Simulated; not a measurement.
# SmPd3, PBE: a self-consistent calculation at fixed positions

Program: an electronic-structure code (development build), plane waves with its own PAW datasets. The cell matches entry 1538047 of the Crystallography Open Database, at 0.975 times its volume per atom.

## Input

Lengths are in Å, energies in eV and positions fractional. Keys for the starting density, mixing and convergence are left out.

```yaml
crystal:
  lattice:
    - [4.07184986, 0.0, 0.0]
    - [0.0, 4.07184986, 0.0]
    - [0.0, 0.0, 4.07184986]
  atoms:
    - { symbol: Sm, position: [0.0, 0.0, 0.0], spin: 5, spin_axis: [-0.29983, -0.72527, 0.61975] }
    - { symbol: Pd, position: [0.0, 0.5, 0.5], spin: 1, spin_axis: [-0.70944, -0.70477, -0.00137] }
    - { symbol: Pd, position: [0.5, 0.0, 0.5], spin: 1, spin_axis: [-0.60924, -0.19551, 0.76851] }
    - { symbol: Pd, position: [0.5, 0.5, 0.0], spin: 1, spin_axis: [0.35079, -0.83075, -0.4322] }
kpoints:
  mp_grid: { grid: [5, 5, 5], shift: [0.0, 0.0, 0.0] }
magnetization:
  noncollinear: true
  spin_orbit: false
scf:
  occupations: { method: fermi_dirac }
hamiltonian:
  pseudopotentials: { kind: paw }
  xc: pbe
basis:
  ecutwfc: 420
```

## Result

- Free energy: -29165.5138 eV per cell, -7291.3785 eV per atom (its zero depends on the PAW datasets)
- Energy extrapolated to zero smearing: -29165.3802 eV per cell
- Valence electrons: 70
- k-points at the start of the run: 27
- Spin: spinor wavefunctions
- Total spin moment of the cell: about (-1.5, -3.7, 3.2) μB

Electrons near each atom are the smooth valence density's integral over a sphere (radii in Å: Sm 1.40, Pd 1.40). The spheres may overlap, only waves up to 11 Å⁻¹ are summed, and the values aren't ionic charges. The spin moments are the program's own, under a smooth weight round each atom that overlaps its neighbours', so an atom can show some of a neighbour's spin and they needn't add up to the total.

| Atom | Electrons | Spin moment (x, y, z), μB |
|---|---|---|
| Sm 1 | 13.99 | -1.50, -3.62, 3.10 |
| Pd 2 | 17.40 | 0.02, 0.04, -0.04 |
| Pd 3 | 17.40 | 0.02, 0.04, -0.04 |
| Pd 4 | 17.40 | 0.02, 0.04, -0.04 |

Long-wave Fourier components of the smooth valence density, as its integral over the cell times exp(-iG·r), in electrons:

| h k l | d, Å | Re | Im |
|---|---|---|---|
| 0 0 1 | 4.072 | -3.01 | 0.00 |
| 0 1 0 | 4.072 | -3.01 | 0.00 |
| 1 0 0 | 4.072 | -3.01 | 0.00 |
| 0 1 1 | 2.879 | -2.93 | 0.00 |
| 0 1 -1 | 2.879 | -2.93 | 0.00 |
| 1 0 1 | 2.879 | -2.93 | 0.00 |
| 1 0 -1 | 2.879 | -2.93 | 0.00 |
| 1 1 0 | 2.879 | -2.93 | 0.00 |
| 1 -1 0 | 2.879 | -2.93 | 0.00 |
| 1 1 1 | 2.351 | 34.1 | 0.00 |
| 1 1 -1 | 2.351 | 34.1 | 0.00 |
| 1 -1 1 | 2.351 | 34.1 | 0.00 |
| 1 -1 -1 | 2.351 | 34.1 | 0.00 |
| 0 0 2 | 2.036 | 28.0 | 0.00 |

This state isn't known to be the ground state. An open f shell has many self-consistent states, and a run often ends in a higher one.
